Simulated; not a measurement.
# Mg2Au2Ge2, PBE: a self-consistent calculation at fixed positions

Program: an electronic-structure code (development build), plane waves with its own PAW datasets. The cell is a known structure type with other elements put in, then strained and with its atoms displaced. It was generated, and needn't be a real material.

## Input

Lengths are in Å, energies in eV and positions fractional. Keys for the starting density, mixing and convergence are left out.

```yaml
crystal:
  lattice:
    - [4.081024, -0.012064, 0.014892]
    - [-0.012064, 4.100064, 0.011135]
    - [0.024614, 0.018404, 6.774529]
  atoms:
    - { symbol: Mg, position: [0.009898, 0.502591, 0.177341] }
    - { symbol: Mg, position: [0.478238, 0.011946, 0.808818] }
    - { symbol: Au, position: [0.997107, 0.034772, 0.971995] }
    - { symbol: Au, position: [0.570147, 0.461031, 0.005446] }
    - { symbol: Ge, position: [0.951821, 0.498101, 0.775387] }
    - { symbol: Ge, position: [0.493557, 0.021844, 0.289992] }
kpoints:
  mp_grid: { grid: [5, 5, 3], shift: [0.0, 0.0, 0.5] }
magnetization:
  spin_polarized: false
scf:
  occupations: { method: cold, width: 0.0638 }
  lower_state_search: "off"
hamiltonian:
  pseudopotentials: { kind: paw }
  xc: pbe
basis:
  ecutwfc: 420
```

## Result

- Free energy: -38730.5191 eV per cell, -6455.0865 eV per atom (its zero depends on the PAW datasets)
- Energy extrapolated to zero smearing: -38730.5192 eV per cell
- Valence electrons: 86
- k-points at the start of the run: 38
- Spin: not polarised

Electrons near each atom are the smooth valence density's integral over a sphere (radii in Å: Mg 1.40, Au 1.40, Ge 1.40). The spheres may overlap, only waves up to 11 Å⁻¹ are summed, and the values aren't ionic charges.

| Atom | Electrons |
|---|---|
| Mg 1 | 9.90 |
| Mg 2 | 9.83 |
| Au 3 | 18.57 |
| Au 4 | 18.66 |
| Ge 5 | 13.58 |
| Ge 6 | 12.75 |

Long-wave Fourier components of the smooth valence density, as its integral over the cell times exp(-iG·r), in electrons:

| h k l | d, Å | Re | Im |
|---|---|---|---|
| 0 0 1 | 6.774 | 40.1 | 2.97 |
| 0 1 0 | 4.100 | -0.08 | -8.78 |
| 1 0 0 | 4.081 | 1.01 | 7.70 |
| 0 1 1 | 3.516 | -5.17 | -9.84 |
| 1 0 1 | 3.507 | 3.07 | 15.0 |
| 0 1 -1 | 3.499 | -4.70 | -1.90 |
| 1 0 -1 | 3.484 | 8.60 | -3.17 |
| 0 0 2 | 3.387 | -3.81 | 10.9 |
| 1 -1 0 | 2.901 | -12.3 | -10.1 |
| 1 1 0 | 2.884 | -9.99 | -6.40 |
| 1 -1 1 | 2.668 | 15.4 | -3.22 |
| 1 -1 -1 | 2.666 | 11.4 | -6.09 |
| 1 1 1 | 2.662 | 20.3 | -3.31 |
| 1 1 -1 | 2.645 | 10.8 | -6.08 |

This state isn't known to be the ground state.
